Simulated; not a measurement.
# VO6Ba2Tb, r2SCAN: a self-consistent calculation at fixed positions

Program: an electronic-structure code (development build), plane waves with its own PAW datasets. The cell is a known structure type with other elements put in, then strained and with its atoms displaced. It was generated, and needn't be a real material.

## Input

Lengths are in Å, energies in eV and positions fractional. Keys for the starting density, mixing and convergence are left out.

```yaml
crystal:
  lattice:
    - [-0.103825, 5.986853, 0.040246]
    - [6.036788, -0.103825, -0.075487]
    - [3.019977, 2.912993, -4.366876]
  atoms:
    - { symbol: V, position: [0.531711, 0.536245, 0.958433] }
    - { symbol: O, position: [0.277863, 0.215669, 0.033918] }
    - { symbol: O, position: [0.24348, 0.703024, 0.004449] }
    - { symbol: O, position: [0.692584, 0.765243, 0.989339] }
    - { symbol: O, position: [0.737608, 0.296165, 0.985385] }
    - { symbol: Ba, position: [0.764648, 0.244234, 0.491977] }
    - { symbol: Ba, position: [0.252725, 0.753883, 0.47194] }
    - { symbol: O, position: [0.277909, 0.263983, 0.442488] }
    - { symbol: O, position: [0.746165, 0.763489, 0.513212] }
    - { symbol: Tb, position: [0.992404, 0.994835, 0.995296] }
kpoints:
  mp_grid: { grid: [4, 4, 4], shift: [0.5, 0.0, 0.5] }
magnetization:
  spin_polarized: false
scf:
  occupations: { method: fermi_dirac }
  lower_state_search: standard
hamiltonian:
  pseudopotentials: { kind: paw }
  xc: r2scan
basis:
  ecutwfc: 500
```

## Result

- Free energy: -28223.0788 eV per cell, -2822.3079 eV per atom (its zero depends on the PAW datasets)
- Energy extrapolated to zero smearing: -28223.0767 eV per cell
- Valence electrons: 88
- k-points at the start of the run: 32
- Spin: not polarised

Electrons near each atom are the smooth valence density's integral over a sphere (radii in Å: V 1.40, O 0.95, Ba 1.40, Tb 1.40). The spheres may overlap, only waves up to 11 Å⁻¹ are summed, and the values aren't ionic charges.

| Atom | Electrons |
|---|---|
| V 1 | 13.00 |
| O 2 | 5.63 |
| O 3 | 5.64 |
| O 4 | 5.74 |
| O 5 | 5.64 |
| Ba 6 | 7.34 |
| Ba 7 | 7.34 |
| O 8 | 5.60 |
| O 9 | 5.68 |
| Tb 10 | 16.84 |

Long-wave Fourier components of the smooth valence density, as its integral over the cell times exp(-iG·r), in electrons:

| h k l | d, Å | Re | Im |
|---|---|---|---|
| 0 1 1 | 5.014 | 0.30 | 0.41 |
| 1 0 0 | 4.959 | 1.16 | 2.35 |
| 0 1 0 | 4.901 | 3.87 | 2.78 |
| 1 0 1 | 4.901 | -3.20 | 0.15 |
| 0 0 1 | 4.348 | 23.7 | -0.19 |
| 1 -1 0 | 4.323 | 23.3 | 1.01 |
| 1 1 1 | 4.177 | 23.4 | -0.87 |
| 1 -1 -1 | 3.107 | 18.1 | -1.49 |
| 1 -1 1 | 3.026 | 16.5 | 0.76 |
| 1 1 2 | 3.025 | 18.2 | 3.68 |
| 0 2 1 | 3.016 | 18.4 | -0.64 |
| 1 1 0 | 3.000 | 16.5 | -2.13 |
| 2 0 1 | 2.992 | 19.2 | -1.92 |
| 0 1 2 | 2.638 | 3.93 | -0.63 |

This state isn't known to be the ground state.
